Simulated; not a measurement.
# TiPt3, PBE: a self-consistent calculation at fixed positions

Program: an electronic-structure code (development build), plane waves with its own PAW datasets. The cell is strained, with displaced atoms. It was generated, and needn't be a real material.

## Input

Lengths are in Å, energies in eV and positions fractional. Keys for the starting density, mixing and convergence are left out.

```yaml
crystal:
  lattice:
    - [3.979577, 0.000469, -0.001407]
    - [0.000469, 3.980914, 0.000106]
    - [-0.001407, 0.000106, 3.979914]
  atoms:
    - { symbol: Ti, position: [0.956946, 0.021134, 0.977386] }
    - { symbol: Pt, position: [0.013939, 0.488856, 0.503693] }
    - { symbol: Pt, position: [0.484244, 0.966615, 0.485755] }
    - { symbol: Pt, position: [0.501468, 0.507387, 0.994361] }
kpoints:
  mp_grid: { grid: [5, 5, 5], shift: [0.0, 0.0, 0.0] }
magnetization:
  spin_polarized: false
scf:
  occupations: { method: fermi_dirac }
  lower_state_search: "off"
hamiltonian:
  pseudopotentials: { kind: paw }
  xc: pbe
basis:
  ecutwfc: 420
```

## Result

- Free energy: -40071.8988 eV per cell, -10017.9747 eV per atom (its zero depends on the PAW datasets)
- Energy extrapolated to zero smearing: -40071.8696 eV per cell
- Valence electrons: 66
- k-points at the start of the run: 63
- Spin: not polarised

Electrons near each atom are the smooth valence density's integral over a sphere (radii in Å: Ti 1.40, Pt 1.40). The spheres may overlap, only waves up to 11 Å⁻¹ are summed, and the values aren't ionic charges.

| Atom | Electrons |
|---|---|
| Ti 1 | 10.92 |
| Pt 2 | 17.08 |
| Pt 3 | 17.09 |
| Pt 4 | 17.08 |

Long-wave Fourier components of the smooth valence density, as its integral over the cell times exp(-iG·r), in electrons:

| h k l | d, Å | Re | Im |
|---|---|---|---|
| 0 1 0 | 3.981 | -4.93 | 1.28 |
| 0 0 1 | 3.980 | -4.66 | 0.84 |
| 1 0 0 | 3.980 | -4.92 | 0.01 |
| 1 0 -1 | 2.815 | -3.37 | 2.09 |
| 1 1 0 | 2.815 | -2.95 | -2.55 |
| 0 1 1 | 2.815 | -2.91 | -2.35 |
| 0 1 -1 | 2.814 | -3.55 | -1.30 |
| 1 -1 0 | 2.814 | -3.72 | 5.82 |
| 1 0 1 | 2.813 | -4.04 | 5.56 |
| 1 1 -1 | 2.299 | 29.1 | 1.02 |
| 1 -1 -1 | 2.298 | 28.9 | -1.17 |
| 1 1 1 | 2.298 | 28.5 | 4.13 |
| 1 -1 1 | 2.297 | 28.3 | 1.89 |
| 0 2 0 | 1.990 | 22.8 | 1.61 |

This state isn't known to be the ground state.
